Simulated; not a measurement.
# O3VCa, a composed functional: a self-consistent calculation at fixed positions

Program: an electronic-structure code (development build), plane waves with its own PAW datasets. The cell is a known structure type with other elements put in, at an estimated volume. It was generated, and needn't be a real material.

## Input

Lengths are in Å, energies in eV and positions fractional. Keys for the starting density, mixing and convergence are left out.

```yaml
crystal:
  lattice:
    - [3.93529775, 0.0, 0.0]
    - [0.0, 3.93529775, 0.0]
    - [0.0, 0.0, 3.93529775]
  atoms:
    - { symbol: O, position: [0.5, 0.5, 0.0], spin: 0.0 }
    - { symbol: O, position: [0.0, 0.5, 0.5], spin: 0.0 }
    - { symbol: O, position: [0.5, 0.0, 0.5], spin: 0.0 }
    - { symbol: V, position: [0.5, 0.5, 0.5], spin: 2.0 }
    - { symbol: Ca, position: [0.0, 0.0, 0.0], spin: 0.0 }
kpoints:
  mp_grid: { grid: [5, 5, 5], shift: [0, 0, 0] }
magnetization:
  spin_polarized: true
scf:
  occupations: { method: fermi_dirac }
hamiltonian:
  pseudopotentials: { kind: paw }
  xc: { exchange: pbesol, correlation: pbesol, exx: { coeff: 0.268 } }
basis:
  ecutwfc: 420
```

## Result

- Free energy: -6388.7149 eV per cell, -1277.7430 eV per atom (its zero depends on the PAW datasets)
- Energy extrapolated to zero smearing: -6388.7149 eV per cell
- Valence electrons: 41
- k-points at the start of the run: 10
- Spin: collinear
- Total spin moment of the cell: about 1.0 μB

Electrons near each atom are the smooth valence density's integral over a sphere (radii in Å: O 0.95, V 1.40, Ca 1.40). The spheres may overlap, only waves up to 11 Å⁻¹ are summed, and the values aren't ionic charges. The spin moments are the program's own, from other spheres that don't overlap.

| Atom | Electrons | Spin moment, μB |
|---|---|---|
| O 1 | 5.71 | 0.00 |
| O 2 | 5.71 | 0.00 |
| O 3 | 5.71 | 0.00 |
| V 4 | 12.93 | 0.82 |
| Ca 5 | 8.25 | 0.00 |

Long-wave Fourier components of the smooth valence density, as the integral over the cell of the density times exp(-iG·r), in electrons:

| h k l | d, Å | Re | Im |
|---|---|---|---|
| 0 0 1 | 3.935 | -7.94 | 0.00 |
| 0 1 0 | 3.935 | -7.94 | 0.00 |
| 1 0 0 | 3.935 | -7.94 | 0.00 |
| 0 1 1 | 2.783 | 8.48 | 0.00 |
| 0 1 -1 | 2.783 | 8.59 | 0.00 |
| 1 0 1 | 2.783 | 8.48 | 0.00 |
| 1 0 -1 | 2.783 | 8.59 | 0.00 |
| 1 1 0 | 2.783 | 8.48 | 0.00 |
| 1 -1 0 | 2.783 | 8.59 | 0.00 |
| 1 1 1 | 2.272 | 8.55 | 0.00 |
| 1 1 -1 | 2.272 | 8.45 | 0.00 |
| 1 -1 1 | 2.272 | 8.45 | 0.00 |
| 1 -1 -1 | 2.272 | 8.45 | 0.00 |
| 0 0 2 | 1.968 | 17.8 | 0.00 |

This state isn't known to be the ground state. A hybrid can settle in a wrong state on a partly filled d or f shell, so these values are doubtful.
